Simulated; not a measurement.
# Mn2Sb2S3Br2Se, r2SCAN: a self-consistent calculation at fixed positions

Program: an electronic-structure code (development build), plane waves with its own PAW datasets. The cell is a crystal's, with a point defect. It was generated, and needn't be a real material.

## Input

Lengths are in Å, energies in eV and positions fractional. Keys for the starting density, mixing and convergence are left out.

```yaml
crystal:
  lattice:
    - [-0.013917, 3.856588, -0.010574]
    - [6.393589, -1.951187, 0.012918]
    - [0.157113, 0.025711, -9.619744]
  atoms:
    - { symbol: Mn, position: [0.029653, 0.00712, 0.498278] }
    - { symbol: Sb, position: [0.281596, 0.577508, 0.814066] }
    - { symbol: Sb, position: [0.719523, 0.413993, 0.189915] }
    - { symbol: S, position: [0.944579, 0.840358, 0.759157] }
    - { symbol: S, position: [0.07222, 0.141727, 0.233886] }
    - { symbol: Br, position: [0.350961, 0.723089, 0.424257] }
    - { symbol: Br, position: [0.64068, 0.275825, 0.571993] }
    - { symbol: S, position: [0.36067, 0.725013, 0.055215] }
    - { symbol: Se, position: [0.655032, 0.29009, 0.960041] }
    - { symbol: Mn, position: [0.005488, 0.999938, 0.004246] }
kpoints:
  mp_grid: { grid: [5, 3, 2], shift: [0.5, 0.0, 0.0] }
magnetization:
  spin_polarized: false
scf:
  occupations: { method: cold, width: 0.0191 }
  lower_state_search: "off"
hamiltonian:
  pseudopotentials: { kind: paw }
  xc: r2scan
basis:
  ecutwfc: 500
```

## Result

- Free energy: -34587.4225 eV per cell, -3458.7422 eV per atom (its zero depends on the PAW datasets)
- Energy extrapolated to zero smearing: -34587.4228 eV per cell
- Valence electrons: 108
- k-points at the start of the run: 16
- Spin: not polarised

Electrons near each atom are the smooth valence density's integral over a sphere (radii in Å: Mn 1.40, Sb 1.40, S 1.32, Br 1.40, Se 1.40). The spheres may overlap, only waves up to 11 Å⁻¹ are summed, and the values aren't ionic charges.

| Atom | Electrons |
|---|---|
| Mn 1 | 13.89 |
| Sb 2 | 12.93 |
| Sb 3 | 13.03 |
| S 4 | 5.29 |
| S 5 | 5.31 |
| Br 6 | 6.05 |
| Br 7 | 6.07 |
| S 8 | 5.29 |
| Se 9 | 15.23 |
| Mn 10 | 14.14 |

Long-wave Fourier components of the smooth valence density, as its integral over the cell times exp(-iG·r), in electrons:

| h k l | d, Å | Re | Im |
|---|---|---|---|
| 0 0 1 | 9.620 | 20.0 | 1.12 |
| 0 1 0 | 6.386 | 4.25 | -9.94 |
| 0 1 1 | 5.358 | -18.9 | -10.0 |
| 0 1 -1 | 5.284 | -1.16 | -6.69 |
| 0 0 2 | 4.810 | 21.4 | 3.51 |
| 0 1 2 | 3.870 | 21.7 | -10.6 |
| 0 1 -2 | 3.814 | 34.5 | -5.91 |
| 1 -1 0 | 3.699 | 6.84 | -9.19 |
| 1 0 0 | 3.684 | 11.4 | 4.44 |
| 1 -1 1 | 3.454 | -15.4 | -6.00 |
| 1 -1 -1 | 3.452 | 1.60 | -3.36 |
| 1 0 1 | 3.452 | 4.28 | 7.32 |
| 1 0 -1 | 3.430 | -14.5 | 9.90 |
| 0 0 3 | 3.207 | -9.73 | 4.54 |

This state isn't known to be the ground state.
